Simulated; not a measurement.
# Ga2Pt6Y6, a composed functional: a self-consistent calculation at fixed positions

Program: an electronic-structure code (development build), plane waves with its own PAW datasets. The cell is a known structure type with other elements put in, at an estimated volume. It was generated, and needn't be a real material.

## Input

Lengths are in Å, energies in eV and positions fractional. Keys for the starting density, mixing and convergence are left out.

```yaml
crystal:
  lattice:
    - [4.297967, 0.0, 0.0]
    - [2.148983, -5.301665, 0.0]
    - [0.0, 0.0, -13.644838]
  atoms:
    - { symbol: Ga, position: [0.0, 0.0, 0.0] }
    - { symbol: Ga, position: [0.0, 0.0, 0.5] }
    - { symbol: Pt, position: [0.6912, 0.6176, 0.75] }
    - { symbol: Pt, position: [0.3088, 0.3824, 0.25] }
    - { symbol: "Y", position: [0.0017, 0.9966, 0.75] }
    - { symbol: "Y", position: [0.9983, 0.0034, 0.25] }
    - { symbol: Pt, position: [0.5714, 0.8572, 0.9114] }
    - { symbol: Pt, position: [0.4286, 0.1428, 0.4114] }
    - { symbol: Pt, position: [0.4286, 0.1428, 0.0886] }
    - { symbol: Pt, position: [0.5714, 0.8572, 0.5886] }
    - { symbol: "Y", position: [0.289, 0.422, 0.8959] }
    - { symbol: "Y", position: [0.711, 0.578, 0.3959] }
    - { symbol: "Y", position: [0.711, 0.578, 0.1041] }
    - { symbol: "Y", position: [0.289, 0.422, 0.6041] }
kpoints:
  mp_grid: { grid: [5, 4, 2], shift: [0.0, 0.0, 0.0] }
magnetization:
  spin_polarized: false
scf:
  occupations: { method: cold, width: 0.0167 }
  lower_state_search: "off"
hamiltonian:
  pseudopotentials: { kind: paw }
  xc: { exchange: r2scan, correlation: pbe }
basis:
  ecutwfc: 500
```

## Result

- Free energy: -105958.4952 eV per cell, -7568.4639 eV per atom (its zero depends on the PAW datasets)
- Energy extrapolated to zero smearing: -105958.4951 eV per cell
- Valence electrons: 200
- k-points at the start of the run: 22
- Spin: not polarised

Electrons near each atom are the smooth valence density's integral over a sphere (radii in Å: Ga 1.40, Pt 1.40, Y 1.40). The spheres may overlap, only waves up to 11 Å⁻¹ are summed, and the values aren't ionic charges.

| Atom | Electrons |
|---|---|
| Ga 1 | 12.21 |
| Ga 2 | 12.21 |
| Pt 3 | 17.15 |
| Pt 4 | 17.15 |
| Y 5 | 8.79 |
| Y 6 | 8.79 |
| Pt 7 | 17.19 |
| Pt 8 | 17.19 |
| Pt 9 | 17.19 |
| Pt 10 | 17.19 |
| Y 11 | 8.75 |
| Y 12 | 8.75 |
| Y 13 | 8.75 |
| Y 14 | 8.75 |

Long-wave Fourier components of the smooth valence density, as its integral over the cell times exp(-iG·r), in electrons:

| h k l | d, Å | Re | Im |
|---|---|---|---|
| 0 0 2 | 6.822 | 11.2 | 0.00 |
| 0 1 0 | 5.302 | 25.6 | 0.00 |
| 0 1 1 | 4.942 | -35.9 | 0.00 |
| 0 1 -1 | 4.942 | 35.9 | 0.00 |
| 0 1 2 | 4.186 | 36.2 | 0.00 |
| 0 1 -2 | 4.186 | 36.2 | 0.00 |
| 1 0 0 | 3.983 | -30.3 | 0.00 |
| 1 1 0 | 3.983 | -30.3 | 0.00 |
| 1 0 1 | 3.824 | -20.9 | 0.00 |
| 1 0 -1 | 3.824 | 20.9 | 0.00 |
| 1 1 1 | 3.824 | 20.9 | 0.00 |
| 1 1 -1 | 3.824 | -20.9 | 0.00 |
| 0 1 3 | 3.452 | -10.9 | 0.00 |
| 0 1 -3 | 3.452 | 10.9 | 0.00 |

This state isn't known to be the ground state.
